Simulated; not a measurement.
# CrBa15O16, PBE +U: a self-consistent calculation at fixed positions

Program: an electronic-structure code (development build), plane waves with its own PAW datasets. The cell is a crystal's, with a point defect. It was generated, and needn't be a real material.

## Input

Lengths are in Å, energies in eV and positions fractional. Keys for the starting density, mixing and convergence are left out.

```yaml
crystal:
  lattice:
    - [-5.56162039, 5.56162039, 5.56162039]
    - [5.56162039, -5.56162039, 5.56162039]
    - [5.56162039, 5.56162039, -5.56162039]
  atoms:
    - { symbol: Cr, position: [0.0, 0.0, 0.0], spin: 3.0 }
    - { symbol: Ba, position: [0.0, 0.25, 0.75] }
    - { symbol: Ba, position: [0.0, 0.5, 0.5] }
    - { symbol: Ba, position: [0.0, 0.75, 0.25] }
    - { symbol: Ba, position: [0.25, 0.0, 0.75] }
    - { symbol: Ba, position: [0.25, 0.25, 0.5] }
    - { symbol: Ba, position: [0.25, 0.5, 0.25] }
    - { symbol: Ba, position: [0.25, 0.75, 0.0] }
    - { symbol: Ba, position: [0.5, 0.0, 0.5] }
    - { symbol: Ba, position: [0.5, 0.25, 0.25] }
    - { symbol: Ba, position: [0.5, 0.5, 0.0] }
    - { symbol: Ba, position: [0.5, 0.75, 0.75] }
    - { symbol: Ba, position: [0.75, 0.0, 0.25] }
    - { symbol: Ba, position: [0.75, 0.25, 0.0] }
    - { symbol: Ba, position: [0.75, 0.5, 0.75] }
    - { symbol: Ba, position: [0.75, 0.75, 0.5] }
    - { symbol: O, position: [0.5, 0.5, 0.5] }
    - { symbol: O, position: [0.5, 0.75, 0.25] }
    - { symbol: O, position: [0.5, 0.0, 0.0] }
    - { symbol: O, position: [0.5, 0.25, 0.75] }
    - { symbol: O, position: [0.75, 0.5, 0.25] }
    - { symbol: O, position: [0.75, 0.75, 0.0] }
    - { symbol: O, position: [0.75, 0.0, 0.75] }
    - { symbol: O, position: [0.75, 0.25, 0.5] }
    - { symbol: O, position: [0.0, 0.5, 0.0] }
    - { symbol: O, position: [0.0, 0.75, 0.75] }
    - { symbol: O, position: [0.0, 0.0, 0.5] }
    - { symbol: O, position: [0.0, 0.25, 0.25] }
    - { symbol: O, position: [0.25, 0.5, 0.75] }
    - { symbol: O, position: [0.25, 0.75, 0.5] }
    - { symbol: O, position: [0.25, 0.0, 0.25] }
    - { symbol: O, position: [0.25, 0.25, 0.0] }
kpoints:
  mp_grid: { grid: [3, 3, 3], shift: [0.0, 0.0, 0.0] }
magnetization:
  spin_polarized: true
scf:
  occupations: { method: fermi_dirac }
hamiltonian:
  pseudopotentials: { kind: paw }
  xc: pbe
  hubbard:
    projectors: all-electron-ortho-atomic
    sites: [{ species: Cr, l: d, u_eff: 6.83 }]
basis:
  ecutwfc: 420
total_charge: 1
```

## Result

- Free energy: -101742.2629 eV per cell, -3179.4457 eV per atom (its zero depends on the PAW datasets)
- Energy extrapolated to zero smearing: -101742.0849 eV per cell
- Valence electrons: 259
- k-points at the start of the run: 14 (the crystal's symmetry wasn't imposed)
- Spin: collinear

Electrons near each atom are the smooth valence density's integral over a sphere (radii in Å: Cr 1.40, Ba 1.40, O 0.95). The spheres may overlap, only waves up to 11 Å⁻¹ are summed, and the values aren't ionic charges. The spin moments are the program's own, from other spheres that don't overlap.

| Atom | Electrons | Spin moment, μB |
|---|---|---|
| Cr 1 | 12.35 | 3.84 |
| Ba 2 | 7.40 | 0.00 |
| Ba 3 | 7.40 | 0.00 |
| Ba 4 | 7.40 | 0.00 |
| Ba 5 | 7.40 | 0.00 |
| Ba 6 | 7.40 | 0.00 |
| Ba 7 | 7.40 | 0.00 |
| Ba 8 | 7.40 | 0.00 |
| Ba 9 | 7.40 | 0.00 |
| Ba 10 | 7.40 | 0.00 |
| Ba 11 | 7.40 | 0.00 |
| Ba 12 | 7.40 | 0.00 |
| Ba 13 | 7.40 | 0.00 |
| Ba 14 | 7.40 | 0.00 |
| Ba 15 | 7.40 | 0.00 |
| Ba 16 | 7.40 | 0.00 |
| O 17 | 5.56 | 0.00 |
| O 18 | 5.56 | -0.01 |
| O 19 | 5.56 | 0.00 |
| O 20 | 5.56 | -0.01 |
| O 21 | 5.56 | -0.01 |
| O 22 | 5.53 | -0.06 |
| O 23 | 5.53 | -0.10 |
| O 24 | 5.56 | -0.01 |
| O 25 | 5.56 | 0.00 |
| O 26 | 5.53 | -0.06 |
| O 27 | 5.56 | 0.00 |
| O 28 | 5.53 | -0.06 |
| O 29 | 5.56 | -0.01 |
| O 30 | 5.56 | -0.01 |
| O 31 | 5.53 | -0.10 |
| O 32 | 5.53 | -0.06 |

Eigenvalues of the Hubbard occupation matrices (spin up; spin down):

- Cr 1 3d: 0.26 0.99 0.99 0.99 0.99; 0.01 0.01 0.01 0.04 0.04

Long-wave Fourier components of the smooth valence density, as its integral over the cell times exp(-iG·r), in electrons:

| h k l | d, Å | Re | Im |
|---|---|---|---|
| 0 0 1 | 7.865 | 4.62 | 0.00 |
| 0 1 0 | 7.865 | 4.59 | 0.00 |
| 0 1 -1 | 7.865 | 4.62 | 0.00 |
| 1 0 0 | 7.865 | 4.62 | 0.00 |
| 1 0 -1 | 7.865 | 4.59 | 0.00 |
| 1 -1 0 | 7.865 | 4.62 | 0.00 |
| 1 1 -1 | 5.562 | 4.92 | 0.00 |
| 1 -1 1 | 5.562 | 4.98 | 0.00 |
| 1 -1 -1 | 5.562 | 4.92 | 0.00 |
| 0 2 -1 | 4.541 | 5.32 | 0.00 |
| 1 1 0 | 4.541 | 5.32 | 0.00 |
| 1 1 -2 | 4.541 | 5.32 | 0.00 |
| 2 0 -1 | 4.541 | 5.32 | 0.00 |
| 0 1 1 | 4.541 | 5.32 | 0.00 |

This state isn't known to be the ground state.
